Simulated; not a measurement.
# S8Bi5Tl, a composed functional: a self-consistent calculation at fixed positions

Program: an electronic-structure code (development build), plane waves with its own PAW datasets. The cell is a known structure type with other elements put in, then strained and with its atoms displaced. It was generated, and needn't be a real material.

## Input

Lengths are in Å, energies in eV and positions fractional. Keys for the starting density, mixing and convergence are left out.

```yaml
crystal:
  lattice:
    - [0.017925, 3.873073, 0.038092]
    - [9.882312, -1.889908, -0.071156]
    - [2.448741, -0.080348, -9.127704]
  atoms:
    - { symbol: S, position: [0.892998, 0.832983, 0.683014] }
    - { symbol: S, position: [0.111829, 0.120721, 0.359678] }
    - { symbol: Bi, position: [0.797632, 0.604298, 0.86712] }
    - { symbol: Bi, position: [0.294649, 0.394927, 0.181049] }
    - { symbol: S, position: [0.674796, 0.33329, 0.029723] }
    - { symbol: S, position: [0.274827, 0.645799, 0.013757] }
    - { symbol: Bi, position: [0.021408, 0.305567, 0.491749] }
    - { symbol: Bi, position: [0.827237, 0.700067, 0.49999] }
    - { symbol: S, position: [0.576536, 0.170952, 0.668851] }
    - { symbol: S, position: [0.358658, 0.849675, 0.329194] }
    - { symbol: S, position: [0.229142, 0.502663, 0.672269] }
    - { symbol: S, position: [0.74095, 0.482794, 0.328881] }
    - { symbol: Bi, position: [0.513588, 0.951135, 0.549208] }
    - { symbol: Tl, position: [0.029666, 0.995347, 0.048822] }
kpoints:
  mp_grid: { grid: [5, 2, 2], shift: [0.5, 0.0, 0.5] }
magnetization:
  spin_polarized: false
scf:
  occupations: { method: fermi_dirac }
  lower_state_search: "off"
hamiltonian:
  pseudopotentials: { kind: paw }
  xc:
    exchange: { pbe: { weight: 1.0, kappa: 1.291, mu: 0.1259 } }
    correlation: lda
basis:
  ecutwfc: 420
```

## Result

- Free energy: -80244.9702 eV per cell, -5731.7836 eV per atom (its zero depends on the PAW datasets)
- Energy extrapolated to zero smearing: -80244.9588 eV per cell
- Valence electrons: 136
- k-points at the start of the run: 10
- Spin: not polarised

Electrons near each atom are the smooth valence density's integral over a sphere (radii in Å: S 1.32, Bi 1.40, Tl 1.40). The spheres may overlap, only waves up to 11 Å⁻¹ are summed, and the values aren't ionic charges.

| Atom | Electrons |
|---|---|
| S 1 | 5.88 |
| S 2 | 5.38 |
| Bi 3 | 12.99 |
| Bi 4 | 13.07 |
| S 5 | 5.47 |
| S 6 | 5.55 |
| Bi 7 | 12.99 |
| Bi 8 | 12.85 |
| S 9 | 5.41 |
| S 10 | 5.40 |
| S 11 | 5.24 |
| S 12 | 5.59 |
| Bi 13 | 13.08 |
| Tl 14 | 11.10 |

Long-wave Fourier components of the smooth valence density, as its integral over the cell times exp(-iG·r), in electrons:

| h k l | d, Å | Re | Im |
|---|---|---|---|
| 0 1 0 | 9.539 | -10.3 | 4.15 |
| 0 0 1 | 9.113 | -19.6 | -3.18 |
| 0 1 1 | 7.681 | -26.3 | 0.83 |
| 0 1 -1 | 5.861 | 3.91 | -2.73 |
| 0 2 1 | 4.776 | 34.2 | -11.2 |
| 0 2 0 | 4.770 | 6.49 | 7.79 |
| 0 1 2 | 4.613 | 2.00 | -5.81 |
| 0 0 2 | 4.557 | 25.3 | -9.34 |
| 0 2 2 | 3.841 | 12.1 | -8.67 |
| 0 2 -1 | 3.830 | -1.13 | -5.36 |
| 1 0 0 | 3.806 | 11.0 | 4.81 |
| 1 -1 0 | 3.784 | 10.2 | -2.28 |
| 0 1 -2 | 3.745 | 18.3 | 14.2 |
| 1 -1 -1 | 3.588 | 5.02 | -1.87 |

This state isn't known to be the ground state.
